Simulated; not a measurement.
# Na2As4In2K4, PBE: a self-consistent calculation at fixed positions

Program: an electronic-structure code (development build), plane waves with its own PAW datasets. The cell matches entry 8104488 of the Crystallography Open Database, at 1.022 times its volume per atom.

## Input

Lengths are in Å, energies in eV and positions fractional. Keys for the starting density, mixing and convergence are left out.

```yaml
crystal:
  lattice:
    - [0.0, 0.0, 6.832738]
    - [6.82065, 0.0, 0.0]
    - [3.410325, 7.700165, -3.416369]
  atoms:
    - { symbol: Na, position: [0.25, 0.0, 0.0] }
    - { symbol: Na, position: [0.75, 0.0, 0.0] }
    - { symbol: As, position: [0.60102, 0.61508, 0.20204] }
    - { symbol: As, position: [0.39898, 0.38492, 0.79796] }
    - { symbol: As, position: [0.89898, 0.81712, 0.79796] }
    - { symbol: As, position: [0.10102, 0.18288, 0.20204] }
    - { symbol: In, position: [0.75, 0.5, 0.0] }
    - { symbol: In, position: [0.25, 0.5, 0.0] }
    - { symbol: K, position: [0.8239, 0.41513, 0.6478] }
    - { symbol: K, position: [0.1761, 0.58487, 0.3522] }
    - { symbol: K, position: [0.6761, 0.06293, 0.3522] }
    - { symbol: K, position: [0.3239, 0.93707, 0.6478] }
kpoints:
  mp_grid: { grid: [3, 3, 3], shift: [0.0, 0.0, 0.5] }
magnetization:
  spin_polarized: false
scf:
  occupations: { method: fermi_dirac, width: 0.08 }
  lower_state_search: "off"
hamiltonian:
  pseudopotentials: { kind: paw }
  xc: pbe
basis:
  ecutwfc: 420
```

## Result

- Free energy: -39750.1836 eV per cell, -3312.5153 eV per atom (its zero depends on the PAW datasets)
- Energy extrapolated to zero smearing: -39750.1833 eV per cell
- Valence electrons: 140
- k-points at the start of the run: 8
- Spin: not polarised

Electrons near each atom are the smooth valence density's integral over a sphere (radii in Å: Na 1.40, As 1.40, In 1.40, K 1.40). The spheres may overlap, only waves up to 11 Å⁻¹ are summed, and the values aren't ionic charges.

| Atom | Electrons |
|---|---|
| Na 1 | 8.32 |
| Na 2 | 8.32 |
| As 3 | 14.01 |
| As 4 | 14.01 |
| As 5 | 14.01 |
| As 6 | 14.01 |
| In 7 | 11.46 |
| In 8 | 11.46 |
| K 9 | 7.83 |
| K 10 | 7.83 |
| K 11 | 7.83 |
| K 12 | 7.83 |

Long-wave Fourier components of the smooth valence density, as its integral over the cell times exp(-iG·r), in electrons:

| h k l | d, Å | Re | Im |
|---|---|---|---|
| 0 0 1 | 7.700 | 38.1 | 0.00 |
| 0 1 0 | 6.236 | -14.4 | 0.00 |
| 0 1 1 | 6.236 | -14.4 | 0.00 |
| 0 1 2 | 4.102 | -2.05 | 0.00 |
| 0 1 -1 | 4.102 | -2.05 | 0.00 |
| 1 1 1 | 4.090 | -24.9 | 0.00 |
| 1 1 -1 | 4.090 | 24.9 | 0.00 |
| 1 -1 0 | 4.090 | 24.9 | 0.00 |
| 1 -1 -2 | 4.090 | -24.9 | 0.00 |
| 0 0 2 | 3.850 | -12.8 | 0.00 |
| 2 0 -1 | 3.416 | 35.8 | 0.00 |
| 0 2 1 | 3.410 | -31.3 | 0.00 |
| 2 0 0 | 3.123 | -29.5 | 0.00 |
| 2 0 -2 | 3.123 | -29.5 | 0.00 |

This state isn't known to be the ground state.
